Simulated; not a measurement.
# Ag3Ca3As3, r2SCAN: a self-consistent calculation at fixed positions

Program: an electronic-structure code (development build), plane waves with its own PAW datasets. The cell is strained, with displaced atoms. It was generated, and needn't be a real material.

## Input

Lengths are in Å, energies in eV and positions fractional. Keys for the starting density, mixing and convergence are left out.

```yaml
crystal:
  lattice:
    - [7.130994, 0.014124, 0.009598]
    - [-3.553265, 6.167238, -0.023473]
    - [0.005689, -0.012781, 4.214199]
  atoms:
    - { symbol: Ag, position: [0.211548, 0.941603, 0.990835] }
    - { symbol: Ag, position: [0.73612, 0.787609, 0.052508] }
    - { symbol: Ag, position: [0.997005, 0.231822, 0.997296] }
    - { symbol: Ca, position: [0.550338, 0.999399, 0.559004] }
    - { symbol: Ca, position: [0.444852, 0.415812, 0.569868] }
    - { symbol: Ca, position: [0.985945, 0.585046, 0.455974] }
    - { symbol: As, position: [0.299659, 0.623817, 0.011607] }
    - { symbol: As, position: [0.685532, 0.331827, 0.04347] }
    - { symbol: As, position: [0.973141, 0.976497, 0.520659] }
kpoints:
  mp_grid: { grid: [3, 3, 4], shift: [0.5, 0.5, 0.0] }
magnetization:
  spin_polarized: false
scf:
  occupations: { method: fermi_dirac }
  lower_state_search: "off"
hamiltonian:
  pseudopotentials: { kind: paw }
  xc: r2scan
basis:
  ecutwfc: 500
```

## Result

- Free energy: -42877.3505 eV per cell, -4764.1501 eV per atom (its zero depends on the PAW datasets)
- Energy extrapolated to zero smearing: -42877.3458 eV per cell
- Valence electrons: 132
- k-points at the start of the run: 19
- Spin: not polarised

Electrons near each atom are the smooth valence density's integral over a sphere (radii in Å: Ag 1.40, Ca 1.40, As 1.40). The spheres may overlap, only waves up to 11 Å⁻¹ are summed, and the values aren't ionic charges.

| Atom | Electrons |
|---|---|
| Ag 1 | 18.14 |
| Ag 2 | 18.20 |
| Ag 3 | 18.20 |
| Ca 4 | 8.49 |
| Ca 5 | 8.46 |
| Ca 6 | 8.60 |
| As 7 | 14.28 |
| As 8 | 14.27 |
| As 9 | 14.25 |

Long-wave Fourier components of the smooth valence density, as the integral over the cell of the density times exp(-iG·r), in electrons:

| h k l | d, Å | Re | Im |
|---|---|---|---|
| 1 0 0 | 6.186 | 16.0 | 3.11 |
| 0 1 0 | 6.174 | 12.9 | 5.55 |
| 1 -1 0 | 6.165 | 8.34 | 3.33 |
| 0 0 1 | 4.214 | 36.9 | -2.77 |
| 1 1 0 | 3.571 | 20.1 | -6.35 |
| 2 -1 0 | 3.566 | 8.53 | 17.4 |
| 1 -2 0 | 3.559 | 11.6 | -15.9 |
| 0 1 -1 | 3.490 | -6.38 | -4.15 |
| 1 -1 1 | 3.488 | -6.45 | 9.23 |
| 1 0 -1 | 3.484 | -4.96 | -0.32 |
| 1 0 1 | 3.482 | 9.81 | -5.79 |
| 0 1 1 | 3.471 | 2.18 | 5.17 |
| 1 -1 -1 | 3.470 | -4.55 | 6.94 |
| 2 0 0 | 3.093 | -2.39 | -4.58 |

This state isn't known to be the ground state.
